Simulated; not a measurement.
# CoO3Ba, r2SCAN0: a self-consistent calculation at fixed positions

Program: an electronic-structure code (development build), plane waves with its own PAW datasets. The cell is a known structure type with other elements put in, at an estimated volume. It was generated, and needn't be a real material.

## Input

Lengths are in Å, energies in eV and positions fractional. Keys for the starting density, mixing and convergence are left out.

```yaml
crystal:
  lattice:
    - [4.054071, 0.0, 0.0]
    - [0.0, 4.054071, 0.0]
    - [0.0, 0.0, 4.054071]
  atoms:
    - { symbol: Co, position: [0.5, 0.5, 0.5], spin: 3.0 }
    - { symbol: O, position: [0.5, 0.5, 0.0], spin: 0.0 }
    - { symbol: O, position: [0.0, 0.5, 0.5], spin: 0.0 }
    - { symbol: O, position: [0.5, 0.0, 0.5], spin: 0.0 }
    - { symbol: Ba, position: [0.0, 0.0, 0.0], spin: 0.0 }
kpoints:
  mp_grid: { grid: [5, 5, 5], shift: [0, 0, 0] }
magnetization:
  spin_polarized: true
scf:
  occupations: { method: fermi_dirac, width: 0.0193 }
hamiltonian:
  pseudopotentials: { kind: paw }
  xc: r2scan0
basis:
  ecutwfc: 500
```

## Result

- Free energy: -12799.0340 eV per cell, -2559.8068 eV per atom (its zero depends on the PAW datasets)
- Energy extrapolated to zero smearing: -12799.0337 eV per cell
- Valence electrons: 45
- k-points at the start of the run: 10
- Spin: collinear
- Total spin moment of the cell: about 5.0 μB

Electrons near each atom are the smooth valence density's integral over a sphere (radii in Å: Co 1.39, O 0.95, Ba 1.40). The spheres may overlap, only waves up to 11 Å⁻¹ are summed, and the values aren't ionic charges. The spin moments are the program's own, from other spheres that don't overlap.

| Atom | Electrons | Spin moment, μB |
|---|---|---|
| Co 1 | 16.60 | 3.21 |
| O 2 | 5.70 | 0.35 |
| O 3 | 5.53 | 0.89 |
| O 4 | 5.70 | 0.37 |
| Ba 5 | 7.40 | 0.00 |

Long-wave Fourier components of the smooth valence density, as the integral over the cell of the density times exp(-iG·r), in electrons:

| h k l | d, Å | Re | Im |
|---|---|---|---|
| 0 0 1 | 4.054 | -13.6 | 0.00 |
| 0 1 0 | 4.054 | -13.6 | 0.00 |
| 1 0 0 | 4.054 | -14.0 | 0.00 |
| 0 1 1 | 2.867 | 10.5 | 0.00 |
| 0 1 -1 | 2.867 | 10.5 | 0.00 |
| 1 0 1 | 2.867 | 10.7 | 0.00 |
| 1 0 -1 | 2.867 | 10.7 | 0.00 |
| 1 1 0 | 2.867 | 10.9 | 0.00 |
| 1 -1 0 | 2.867 | 10.9 | 0.00 |
| 1 1 1 | 2.341 | 2.22 | 0.00 |
| 1 1 -1 | 2.341 | 2.22 | 0.00 |
| 1 -1 1 | 2.341 | 2.22 | 0.00 |
| 1 -1 -1 | 2.341 | 2.22 | 0.00 |
| 0 0 2 | 2.027 | 19.9 | 0.00 |

This state isn't known to be the ground state. A hybrid can settle in a wrong state on a partly filled d or f shell, so these values are doubtful.
